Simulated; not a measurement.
# Y2S2Ge2, PBE: a self-consistent calculation at fixed positions

Program: an electronic-structure code (development build), plane waves with its own PAW datasets. The cell is a known structure type with other elements put in, at an estimated volume. It was generated, and needn't be a real material.

## Input

Lengths are in Å, energies in eV and positions fractional. Keys for the starting density, mixing and convergence are left out.

```yaml
crystal:
  lattice:
    - [0.0, 3.923108, 0.0]
    - [3.923108, 0.0, 0.0]
    - [1.961554, 1.961554, -8.464666]
  atoms:
    - { symbol: "Y", position: [0.1344, 0.1344, 0.7312] }
    - { symbol: "Y", position: [0.8656, 0.8656, 0.2688] }
    - { symbol: S, position: [0.3135, 0.3135, 0.373] }
    - { symbol: S, position: [0.6865, 0.6865, 0.627] }
    - { symbol: Ge, position: [0.5, 0.0, 0.0] }
    - { symbol: Ge, position: [0.0, 0.5, 0.0] }
kpoints:
  mp_grid: { grid: [5, 5, 2], shift: [0.0, 0.0, 0.5] }
magnetization:
  spin_polarized: false
scf:
  occupations: { method: fermi_dirac, width: 0.0697 }
  lower_state_search: "off"
hamiltonian:
  pseudopotentials: { kind: paw }
  xc: pbe
basis:
  ecutwfc: 420
```

## Result

- Free energy: -18098.6189 eV per cell, -3016.4365 eV per atom (its zero depends on the PAW datasets)
- Energy extrapolated to zero smearing: -18098.5838 eV per cell
- Valence electrons: 62
- k-points at the start of the run: 15
- Spin: not polarised

Electrons near each atom are the smooth valence density's integral over a sphere (radii in Å: Y 1.40, S 1.32, Ge 1.40). The spheres may overlap, only waves up to 11 Å⁻¹ are summed, and the values aren't ionic charges.

| Atom | Electrons |
|---|---|
| Y 1 | 8.84 |
| Y 2 | 8.84 |
| S 3 | 5.30 |
| S 4 | 5.30 |
| Ge 5 | 12.91 |
| Ge 6 | 12.91 |

Long-wave Fourier components of the smooth valence density, as its integral over the cell times exp(-iG·r), in electrons:

| h k l | d, Å | Re | Im |
|---|---|---|---|
| 0 0 1 | 8.465 | 16.5 | 0.00 |
| 0 0 2 | 4.232 | 8.52 | 0.00 |
| 0 1 0 | 3.822 | 5.91 | 0.00 |
| 0 1 1 | 3.822 | 5.91 | 0.00 |
| 1 0 0 | 3.822 | 5.91 | 0.00 |
| 1 0 1 | 3.822 | 5.91 | 0.00 |
| 0 1 2 | 3.221 | -3.64 | 0.00 |
| 0 1 -1 | 3.221 | -3.63 | 0.00 |
| 1 0 2 | 3.221 | -3.64 | 0.00 |
| 1 0 -1 | 3.221 | -3.63 | 0.00 |
| 0 0 3 | 2.822 | 25.2 | 0.00 |
| 1 1 1 | 2.774 | -4.37 | 0.00 |
| 1 -1 0 | 2.774 | -4.38 | 0.00 |
| 1 1 0 | 2.636 | -21.7 | 0.00 |

This state isn't known to be the ground state.
